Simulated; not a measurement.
# Mn2Br6Rb2Mg, a composed functional +U: a self-consistent calculation at fixed positions

Program: an electronic-structure code (development build), plane waves with its own PAW datasets. The cell is a crystal's, with a point defect. It was generated, and needn't be a real material.

## Input

Lengths are in Å, energies in eV and positions fractional. Keys for the starting density, mixing and convergence are left out.

```yaml
crystal:
  lattice:
    - [3.778112, 6.752197, -0.036395]
    - [-3.90916, 6.827858, 0.039879]
    - [-0.064066, 0.001689, 6.569044]
  atoms:
    - { symbol: Mn, position: [0.988091, 0.99084, 0.988508] }
    - { symbol: Mn, position: [0.991554, 0.997534, 0.489314] }
    - { symbol: Br, position: [0.177301, 0.178693, 0.253162] }
    - { symbol: Br, position: [0.846048, 0.314072, 0.749292] }
    - { symbol: Br, position: [0.673352, 0.156853, 0.255046] }
    - { symbol: Br, position: [0.83118, 0.833811, 0.745586] }
    - { symbol: Br, position: [0.178318, 0.655577, 0.215002] }
    - { symbol: Br, position: [0.329519, 0.839971, 0.74128] }
    - { symbol: Rb, position: [0.337779, 0.319911, 0.756944] }
    - { symbol: Rb, position: [0.676753, 0.663873, 0.238641] }
    - { symbol: Mg, position: [0.324692, 0.33676, 0.237183] }
kpoints:
  mp_grid: { grid: [3, 3, 3], shift: [0.5, 0.0, 0.5] }
magnetization:
  spin_polarized: false
scf:
  occupations: { method: fermi_dirac }
  lower_state_search: "off"
hamiltonian:
  pseudopotentials: { kind: paw }
  xc: { exchange: r2scan, correlation: pbe }
  hubbard:
    projectors: all-electron-ortho-atomic
    sites: [{ species: Mn, l: d, u: 2.1, j: 0.66 }]
basis:
  ecutwfc: 500
```

## Result

- Free energy: -33048.0511 eV per cell, -3004.3683 eV per atom (its zero depends on the PAW datasets)
- Energy extrapolated to zero smearing: -33048.0469 eV per cell
- Valence electrons: 100
- k-points at the start of the run: 14
- Spin: not polarised

Electrons near each atom are the smooth valence density's integral over a sphere (radii in Å: Mn 1.40, Br 1.40, Rb 1.40, Mg 1.40). The spheres may overlap, only waves up to 11 Å⁻¹ are summed, and the values aren't ionic charges.

| Atom | Electrons |
|---|---|
| Mn 1 | 14.04 |
| Mn 2 | 14.01 |
| Br 3 | 6.30 |
| Br 4 | 6.13 |
| Br 5 | 6.25 |
| Br 6 | 6.13 |
| Br 7 | 6.28 |
| Br 8 | 6.12 |
| Rb 9 | 7.45 |
| Rb 10 | 7.44 |
| Mg 11 | 9.85 |

Eigenvalues of the Hubbard occupation matrices (for one spin):

- Mn 1 3d: 0.05 0.07 0.95 0.98 0.98
- Mn 2 3d: 0.05 0.06 0.95 0.98 0.98

Long-wave Fourier components of the smooth valence density, as its integral over the cell times exp(-iG·r), in electrons:

| h k l | d, Å | Re | Im |
|---|---|---|---|
| 1 1 0 | 6.789 | 20.0 | 10.7 |
| 0 1 0 | 6.745 | 22.4 | -7.54 |
| 1 0 0 | 6.633 | 22.2 | -6.26 |
| 0 0 1 | 6.568 | 2.02 | -8.24 |
| 0 1 1 | 4.747 | -6.49 | 6.91 |
| 1 1 1 | 4.721 | 5.20 | 7.49 |
| 1 1 -1 | 4.720 | -5.93 | -2.98 |
| 1 0 -1 | 4.707 | 5.03 | -5.32 |
| 0 1 -1 | 4.665 | 3.10 | -5.12 |
| 1 0 1 | 4.628 | -5.20 | 3.15 |
| 1 2 0 | 3.934 | 33.7 | 4.01 |
| 2 1 0 | 3.867 | 33.3 | 4.57 |
| 1 -1 0 | 3.842 | 33.7 | 1.93 |
| 2 2 0 | 3.394 | 5.19 | -1.98 |

This state isn't known to be the ground state.
